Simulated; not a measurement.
# Ag2InTb, a composed functional: a self-consistent calculation at fixed positions

Program: an electronic-structure code (development build), plane waves with its own PAW datasets. The cell is a known structure type with other elements put in, at an estimated volume. It was generated, and needn't be a real material.

## Input

Lengths are in Å, energies in eV and positions fractional. Keys for the starting density, mixing and convergence are left out.

```yaml
crystal:
  lattice:
    - [0.0, 3.463261, 3.463261]
    - [3.463261, 0.0, 3.463261]
    - [3.463261, 3.463261, 0.0]
  atoms:
    - { symbol: Ag, position: [0.25, 0.25, 0.25] }
    - { symbol: Ag, position: [0.75, 0.75, 0.75] }
    - { symbol: In, position: [0.0, 0.0, 0.0] }
    - { symbol: Tb, position: [0.5, 0.5, 0.5] }
kpoints:
  mp_grid: { grid: [3, 3, 3], shift: [0, 0, 0] }
magnetization:
  spin_polarized: false
scf:
  occupations: { method: fermi_dirac }
hamiltonian:
  pseudopotentials: { kind: paw }
  xc:
    exchange: pbe
    correlation: pbe
    exx: { coeff: 0.172, omega: 0.119 }
basis:
  ecutwfc: 420
```

## Result

The hybrid ran on the mesh above. Its free energy and density were then corrected to a 5×5×5 mesh, by adding the change that a PBE run showed between the two meshes.

- Free energy: -30725.6658 eV per cell, -7681.4164 eV per atom (its zero depends on the PAW datasets)
- Valence electrons: 70
- Spin: not polarised

Electrons near each atom are the smooth valence density's integral over a sphere (radii in Å: Ag 1.40, In 1.40, Tb 1.40). The spheres may overlap, only waves up to 11 Å⁻¹ are summed, and the values aren't ionic charges.

| Atom | Electrons |
|---|---|
| Ag 1 | 18.16 |
| Ag 2 | 18.16 |
| In 3 | 11.50 |
| Tb 4 | 16.77 |

Long-wave Fourier components of the smooth valence density, as its integral over the cell times exp(-iG·r), in electrons:

| h k l | d, Å | Re | Im |
|---|---|---|---|
| 0 0 1 | 3.999 | -4.49 | 0.00 |
| 0 1 0 | 3.999 | -4.49 | 0.00 |
| 1 0 0 | 3.999 | -4.49 | 0.00 |
| 1 1 1 | 3.999 | -4.49 | 0.00 |
| 0 1 1 | 3.463 | -6.55 | 0.00 |
| 1 0 1 | 3.463 | -6.55 | 0.00 |
| 1 1 0 | 3.463 | -6.55 | 0.00 |
| 0 1 -1 | 2.449 | 36.9 | 0.00 |
| 1 0 -1 | 2.449 | 36.9 | 0.00 |
| 1 1 2 | 2.449 | 36.9 | 0.00 |
| 1 2 1 | 2.449 | 36.9 | 0.00 |
| 1 -1 0 | 2.449 | 36.9 | 0.00 |
| 2 1 1 | 2.449 | 36.9 | 0.00 |
| 0 1 2 | 2.088 | -3.07 | 0.00 |

This state isn't known to be the ground state.
